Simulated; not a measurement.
# HfAg2Sn2, PBE: a self-consistent calculation at fixed positions

Program: an electronic-structure code (development build), plane waves with its own PAW datasets. The cell is a crystal's, with a point defect. It was generated, and needn't be a real material.

## Input

Lengths are in Å, energies in eV and positions fractional. Keys for the starting density, mixing and convergence are left out.

```yaml
crystal:
  lattice:
    - [0.037906, 4.577595, -0.0164]
    - [4.614683, 0.037906, 0.035352]
    - [2.284584, 2.3271, -5.340046]
  atoms:
    - { symbol: Hf, position: [0.974482, 0.012876, 0.018398] }
    - { symbol: Ag, position: [0.747817, 0.212853, 0.51489] }
    - { symbol: Ag, position: [0.215221, 0.712779, 0.52121] }
    - { symbol: Sn, position: [0.323038, 0.360082, 0.289912] }
    - { symbol: Sn, position: [0.63196, 0.613006, 0.748229] }
kpoints:
  mp_grid: { grid: [4, 4, 4], shift: [0.5, 0.0, 0.5] }
magnetization:
  spin_polarized: false
scf:
  occupations: { method: fermi_dirac }
  lower_state_search: "off"
hamiltonian:
  pseudopotentials: { kind: paw }
  xc: pbe
basis:
  ecutwfc: 420
```

## Result

- Free energy: -42948.2006 eV per cell, -8589.6401 eV per atom (its zero depends on the PAW datasets)
- Energy extrapolated to zero smearing: -42948.1618 eV per cell
- Valence electrons: 92
- k-points at the start of the run: 32
- Spin: not polarised

Electrons near each atom are the smooth valence density's integral over a sphere (radii in Å: Hf 1.40, Ag 1.40, Sn 1.40). The spheres may overlap, only waves up to 11 Å⁻¹ are summed, and the values aren't ionic charges.

| Atom | Electrons |
|---|---|
| Hf 1 | 23.55 |
| Ag 2 | 18.34 |
| Ag 3 | 18.35 |
| Sn 4 | 12.49 |
| Sn 5 | 12.47 |

Long-wave Fourier components of the smooth valence density, as its integral over the cell times exp(-iG·r), in electrons:

| h k l | d, Å | Re | Im |
|---|---|---|---|
| 0 0 1 | 5.349 | -13.5 | 1.51 |
| 0 1 0 | 4.261 | 6.10 | -2.93 |
| 1 0 1 | 4.219 | 2.67 | 0.59 |
| 0 1 1 | 4.213 | 6.88 | -3.67 |
| 1 0 0 | 4.197 | 11.8 | 2.00 |
| 1 1 1 | 3.277 | 9.59 | -5.10 |
| 1 -1 0 | 3.223 | 8.25 | 8.41 |
| 0 1 -1 | 2.843 | 29.2 | 3.24 |
| 1 0 2 | 2.823 | 29.6 | -2.48 |
| 1 0 -1 | 2.803 | 26.1 | 7.34 |
| 1 1 0 | 2.801 | 35.8 | 8.79 |
| 0 1 2 | 2.800 | 29.6 | -7.09 |
| 1 1 2 | 2.787 | 38.7 | 0.46 |
| 1 -1 1 | 2.780 | 39.9 | -3.42 |

This state isn't known to be the ground state.
